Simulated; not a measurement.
# Ta2Na2Te2, a composed functional: a self-consistent calculation at fixed positions

Program: an electronic-structure code (development build), plane waves with its own PAW datasets. The cell is a known structure type with other elements put in, then strained and with its atoms displaced. It was generated, and needn't be a real material.

## Input

Lengths are in Å, energies in eV and positions fractional. Keys for the starting density, mixing and convergence are left out.

```yaml
crystal:
  lattice:
    - [4.360327, 0.018516, 0.098859]
    - [0.018516, 4.574846, 0.02107]
    - [0.160476, 0.034203, 7.255058]
  atoms:
    - { symbol: Ta, position: [0.739648, 0.237186, 0.490297] }
    - { symbol: Ta, position: [0.27342, 0.7479, 0.503924] }
    - { symbol: Na, position: [0.221623, 0.251037, 0.166488] }
    - { symbol: Na, position: [0.758144, 0.759577, 0.840565] }
    - { symbol: Te, position: [0.245811, 0.265715, 0.706313] }
    - { symbol: Te, position: [0.761234, 0.764883, 0.287352] }
kpoints:
  mp_grid: { grid: [3, 2, 2], shift: [0, 0, 0] }
magnetization:
  spin_polarized: false
scf:
  occupations: { method: gaussian, width: 0.0237 }
hamiltonian:
  pseudopotentials: { kind: paw }
  xc:
    exchange: pbe
    correlation: pbe
    exx: [{ coeff: 0.271, omega: 0.446 }, { coeff: 0.137 }]
basis:
  ecutwfc: 420
```

## Result

The hybrid ran on the mesh above. Its free energy and density were then corrected to a 4×4×3 mesh, by adding the change that a PBE run showed between the two meshes.

- Free energy: -36804.3276 eV per cell, -6134.0546 eV per atom (its zero depends on the PAW datasets)
- Valence electrons: 76
- k-points at the start of the run: 8
- Spin: not polarised

Electrons near each atom are the smooth valence density's integral over a sphere (radii in Å: Ta 1.40, Na 1.40, Te 1.40). The spheres may overlap, only waves up to 11 Å⁻¹ are summed, and the values aren't ionic charges.

| Atom | Electrons |
|---|---|
| Ta 1 | 11.33 |
| Ta 2 | 11.33 |
| Na 3 | 8.33 |
| Na 4 | 8.30 |
| Te 5 | 14.43 |
| Te 6 | 14.44 |

Long-wave Fourier components of the smooth valence density, as its integral over the cell times exp(-iG·r), in electrons:

| h k l | d, Å | Re | Im |
|---|---|---|---|
| 0 0 1 | 7.249 | -21.4 | -0.75 |
| 0 1 0 | 4.575 | 1.01 | 0.02 |
| 1 0 0 | 4.357 | 0.92 | 0.17 |
| 0 1 1 | 3.885 | 8.37 | -1.08 |
| 0 1 -1 | 3.853 | -8.93 | 2.40 |
| 1 0 1 | 3.810 | 12.6 | -0.58 |
| 1 0 -1 | 3.663 | -7.32 | 1.95 |
| 0 0 2 | 3.625 | -9.80 | 0.11 |
| 1 1 0 | 3.168 | -19.2 | 2.03 |
| 1 -1 0 | 3.143 | 19.2 | 4.00 |
| 1 1 1 | 2.945 | -15.6 | -0.92 |
| 1 -1 1 | 2.911 | 14.9 | -0.82 |
| 1 1 -1 | 2.862 | -13.8 | -0.62 |
| 1 -1 -1 | 2.856 | 14.4 | -0.84 |

This state isn't known to be the ground state.
